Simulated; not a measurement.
# Si2CdTaCa2, r2SCAN +U with spin-orbit coupling: a self-consistent calculation at fixed positions

Program: an electronic-structure code (development build), plane waves with its own PAW datasets. The cell is a crystal's, with a point defect. It was generated, and needn't be a real material.

## Input

Lengths are in Å, energies in eV and positions fractional. Keys for the starting density, mixing and convergence are left out.

```yaml
crystal:
  lattice:
    - [4.412874, 0.038464, -0.025724]
    - [0.038464, 4.278202, 0.093693]
    - [-0.043943, 0.160051, 7.529809]
  atoms:
    - { symbol: Si, position: [0.259383, 0.248912, 0.703293] }
    - { symbol: Si, position: [0.779229, 0.739769, 0.277187] }
    - { symbol: Cd, position: [0.726412, 0.250225, 0.506741] }
    - { symbol: Ta, position: [0.254221, 0.724904, 0.482331] }
    - { symbol: Ca, position: [0.26327, 0.273515, 0.165285] }
    - { symbol: Ca, position: [0.756644, 0.731071, 0.85982] }
kpoints:
  mp_grid: { grid: [4, 4, 3], shift: [0.5, 0.0, 0.5] }
magnetization:
  noncollinear: true
  spin_orbit: true
scf:
  occupations: { method: fermi_dirac }
hamiltonian:
  pseudopotentials: { kind: paw_fr }
  xc: r2scan
  hubbard:
    projectors: all-electron-ortho-atomic
    sites: [{ species: Ta, l: d, u_eff: 1.97 }]
basis:
  ecutwfc: 500
```

## Result

- Free energy: -23099.1145 eV per cell, -3849.8524 eV per atom (its zero depends on the PAW datasets)
- Energy extrapolated to zero smearing: -23099.0528 eV per cell
- Valence electrons: 61
- k-points at the start of the run: 24
- Spin: spinor wavefunctions, with every site's spin moment under 0.01 μB

Electrons near each atom are the smooth valence density's integral over a sphere (radii in Å: Si 1.40, Cd 1.40, Ta 1.40, Ca 1.40). The spheres may overlap, only waves up to 11 Å⁻¹ are summed, and the values aren't ionic charges.

| Atom | Electrons |
|---|---|
| Si 1 | 3.35 |
| Si 2 | 3.36 |
| Cd 3 | 18.98 |
| Ta 4 | 11.11 |
| Ca 5 | 8.45 |
| Ca 6 | 8.37 |

Eigenvalues of the Hubbard occupation matrices (spin and orbital together):

- Ta 4 5d: 0.31 0.31 0.33 0.33 0.39 0.39 0.55 0.55 0.63 0.63

Long-wave Fourier components of the smooth valence density, as its integral over the cell times exp(-iG·r), in electrons:

| h k l | d, Å | Re | Im |
|---|---|---|---|
| 0 0 1 | 7.524 | -21.5 | -1.42 |
| 1 0 0 | 4.412 | -2.68 | 6.92 |
| 0 1 0 | 4.275 | -3.48 | -7.25 |
| 1 0 -1 | 3.826 | 11.2 | -5.97 |
| 0 1 1 | 3.788 | -5.17 | 8.79 |
| 1 0 1 | 3.786 | -6.40 | -5.66 |
| 0 0 2 | 3.762 | 15.3 | 0.78 |
| 0 1 -1 | 3.650 | 5.92 | 7.71 |
| 1 1 0 | 3.098 | 6.63 | 4.01 |
| 1 -1 0 | 3.043 | -6.50 | -1.71 |
| 1 1 1 | 2.888 | -23.4 | -2.18 |
| 0 1 2 | 2.887 | -13.6 | -5.86 |
| 1 0 -2 | 2.880 | 6.25 | 7.64 |
| 1 -1 -1 | 2.860 | 23.6 | 0.87 |

A later search on this cell and these settings reached a state 9.9 meV per atom lower, so the state above isn't the ground state.
